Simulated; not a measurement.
# Zn6Ga3La3S12, r2SCAN: a self-consistent calculation at fixed positions

Program: an electronic-structure code (development build), plane waves with its own PAW datasets. The cell is a slab in vacuum. It was generated, and needn't be a real material.

## Input

Lengths are in Å, energies in eV and positions fractional. Keys for the starting density, mixing and convergence are left out.

```yaml
crystal:
  lattice:
    - [5.532005, 0.0, 0.0]
    - [2.627916, -6.202825, 0.0]
    - [0.0, 0.0, 32.05838126]
  atoms:
    - { symbol: Zn, position: [0.07899, 0.832213, 0.38602972] }
    - { symbol: Zn, position: [0.908701, 0.228, 0.54953961] }
    - { symbol: Zn, position: [0.707905, 0.644678, 0.71276268] }
    - { symbol: Zn, position: [0.685538, 0.618706, 0.30407834] }
    - { symbol: Zn, position: [0.494566, 0.024453, 0.46733791] }
    - { symbol: Zn, position: [0.296401, 0.445844, 0.63038958] }
    - { symbol: Ga, position: [0.986235, 0.025093, 0.26514127] }
    - { symbol: Ga, position: [0.795701, 0.430933, 0.4267326] }
    - { symbol: Ga, position: [0.595452, 0.844135, 0.590559] }
    - { symbol: La, position: [0.401262, 0.232269, 0.34536672] }
    - { symbol: La, position: [0.196568, 0.637297, 0.50874593] }
    - { symbol: La, position: [0.996107, 0.039782, 0.67119429] }
    - { symbol: S, position: [0.987092, 0.526038, 0.3662171] }
    - { symbol: S, position: [0.795768, 0.936639, 0.52859758] }
    - { symbol: S, position: [0.602163, 0.336889, 0.69241464] }
    - { symbol: S, position: [0.279575, 0.91861, 0.32428129] }
    - { symbol: S, position: [0.092234, 0.322581, 0.48692481] }
    - { symbol: S, position: [0.896619, 0.743845, 0.65127984] }
    - { symbol: S, position: [0.592292, 0.324222, 0.2836955] }
    - { symbol: S, position: [0.390352, 0.738965, 0.44564068] }
    - { symbol: S, position: [0.206379, 0.134829, 0.60938052] }
    - { symbol: S, position: [0.696577, 0.127638, 0.40824541] }
    - { symbol: S, position: [0.496551, 0.526985, 0.5710824] }
    - { symbol: S, position: [0.299567, 0.943834, 0.73485873] }
kpoints:
  mp_grid: { grid: [4, 3, 1], shift: [0.5, 0.5, 0.0] }
magnetization:
  spin_polarized: false
scf:
  occupations: { method: gaussian, width: 0.1812 }
  lower_state_search: "off"
hamiltonian:
  pseudopotentials: { kind: paw }
  xc: r2scan
efield:
  axis: 3
  dipole_correction: true
basis:
  ecutwfc: 500
```

## Result

- Free energy: -61002.4002 eV per cell, -2541.7667 eV per atom (its zero depends on the PAW datasets)
- Energy extrapolated to zero smearing: -61002.3182 eV per cell
- Valence electrons: 216
- k-points at the start of the run: 6
- Spin: not polarised

Electrons near each atom are the smooth valence density's integral over a sphere (radii in Å: Zn 1.40, Ga 1.40, La 1.40, S 1.32). The spheres may overlap, only waves up to 11 Å⁻¹ are summed, and the values aren't ionic charges.

| Atom | Electrons |
|---|---|
| Zn 1 | 11.18 |
| Zn 2 | 11.16 |
| Zn 3 | 10.95 |
| Zn 4 | 11.09 |
| Zn 5 | 11.21 |
| Zn 6 | 11.15 |
| Ga 7 | 11.79 |
| Ga 8 | 12.05 |
| Ga 9 | 12.02 |
| La 10 | 8.61 |
| La 11 | 8.61 |
| La 12 | 8.70 |
| S 13 | 5.53 |
| S 14 | 5.56 |
| S 15 | 5.45 |
| S 16 | 5.50 |
| S 17 | 5.52 |
| S 18 | 5.60 |
| S 19 | 5.52 |
| S 20 | 5.53 |
| S 21 | 5.53 |
| S 22 | 5.54 |
| S 23 | 5.51 |
| S 24 | 5.27 |

Long-wave Fourier components of the smooth valence density, as its integral over the cell times exp(-iG·r), in electrons:

| h k l | d, Å | Re | Im |
|---|---|---|---|
| 0 0 1 | 32.058 | -139 | -5.54 |
| 0 0 2 | 16.029 | 4.24 | 0.74 |
| 0 0 3 | 10.686 | 43.3 | 5.45 |
| 0 0 4 | 8.015 | -4.13 | -1.15 |
| 0 0 5 | 6.412 | -18.7 | -6.97 |
| 0 1 0 | 6.203 | 6.98 | 5.36 |
| 0 1 1 | 6.090 | -7.85 | -6.09 |
| 0 1 -1 | 6.090 | 4.97 | 4.68 |
| 0 1 2 | 5.785 | -2.20 | -7.04 |
| 0 1 -2 | 5.785 | -2.42 | -6.56 |
| 0 1 3 | 5.365 | 1.15 | 14.4 |
| 0 1 -3 | 5.365 | -13.8 | 0.00 |
| 0 0 6 | 5.343 | -7.70 | 6.04 |
| 1 0 0 | 5.094 | 1.69 | 14.7 |

This state isn't known to be the ground state.
